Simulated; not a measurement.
# Tl3Se3AsIn, a composed functional: a self-consistent calculation at fixed positions

Program: an electronic-structure code (development build), plane waves with its own PAW datasets. The cell is a crystal's, with a point defect. It was generated, and needn't be a real material.

## Input

Lengths are in Å, energies in eV and positions fractional. Keys for the starting density, mixing and convergence are left out.

```yaml
crystal:
  lattice:
    - [5.084827, 2.725201, 2.439921]
    - [-5.274723, 3.05159, 2.442957]
    - [0.187714, -5.868448, 2.551865]
  atoms:
    - { symbol: Tl, position: [0.208611, 0.218469, 0.643367] }
    - { symbol: Tl, position: [0.563044, 0.144832, 0.209832] }
    - { symbol: Tl, position: [0.19627, 0.595577, 0.194888] }
    - { symbol: Se, position: [0.647843, 0.648391, 0.036322] }
    - { symbol: Se, position: [0.058722, 0.635428, 0.661624] }
    - { symbol: Se, position: [0.69047, 0.063391, 0.693817] }
    - { symbol: As, position: [0.740704, 0.734949, 0.726937] }
    - { symbol: In, position: [0.100658, 0.110073, 0.034298] }
kpoints:
  mp_grid: { grid: [3, 3, 3], shift: [0.5, 0.5, 0.0] }
magnetization:
  spin_polarized: false
scf:
  occupations: { method: fermi_dirac }
  lower_state_search: "off"
hamiltonian:
  pseudopotentials: { kind: paw }
  xc:
    exchange: { pbe: { weight: 1.0, kappa: 0.877, mu: 0.176 } }
    correlation: pbe
basis:
  ecutwfc: 420
```

## Result

- Free energy: -60855.5020 eV per cell, -7606.9378 eV per atom (its zero depends on the PAW datasets)
- Energy extrapolated to zero smearing: -60855.4337 eV per cell
- Valence electrons: 115
- k-points at the start of the run: 14
- Spin: not polarised

Electrons near each atom are the smooth valence density's integral over a sphere (radii in Å: Tl 1.40, Se 1.40, As 1.40, In 1.40). The spheres may overlap, only waves up to 11 Å⁻¹ are summed, and the values aren't ionic charges.

| Atom | Electrons |
|---|---|
| Tl 1 | 11.21 |
| Tl 2 | 11.19 |
| Tl 3 | 11.20 |
| Se 4 | 14.95 |
| Se 5 | 14.94 |
| Se 6 | 14.99 |
| As 7 | 14.27 |
| In 8 | 11.55 |

Long-wave Fourier components of the smooth valence density, as its integral over the cell times exp(-iG·r), in electrons:

| h k l | d, Å | Re | Im |
|---|---|---|---|
| 0 1 0 | 5.740 | 2.20 | 9.98 |
| 0 0 1 | 5.734 | 9.81 | 20.9 |
| 1 0 0 | 5.603 | 3.98 | 10.0 |
| 0 1 -1 | 5.222 | 7.71 | -1.61 |
| 1 -1 0 | 5.172 | 8.21 | 5.34 |
| 1 0 -1 | 4.944 | 9.00 | -8.43 |
| 1 -1 1 | 3.920 | 16.0 | 10.5 |
| 1 -1 -1 | 3.765 | 21.0 | -8.31 |
| 1 1 -1 | 3.727 | 12.9 | -3.09 |
| 1 0 1 | 3.458 | -21.1 | 15.1 |
| 0 1 1 | 3.433 | -10.7 | 9.43 |
| 1 1 0 | 3.390 | -22.6 | 13.2 |
| 1 -2 0 | 3.107 | -2.83 | 1.23 |
| 0 2 -1 | 3.106 | -1.61 | -1.95 |

This state isn't known to be the ground state.
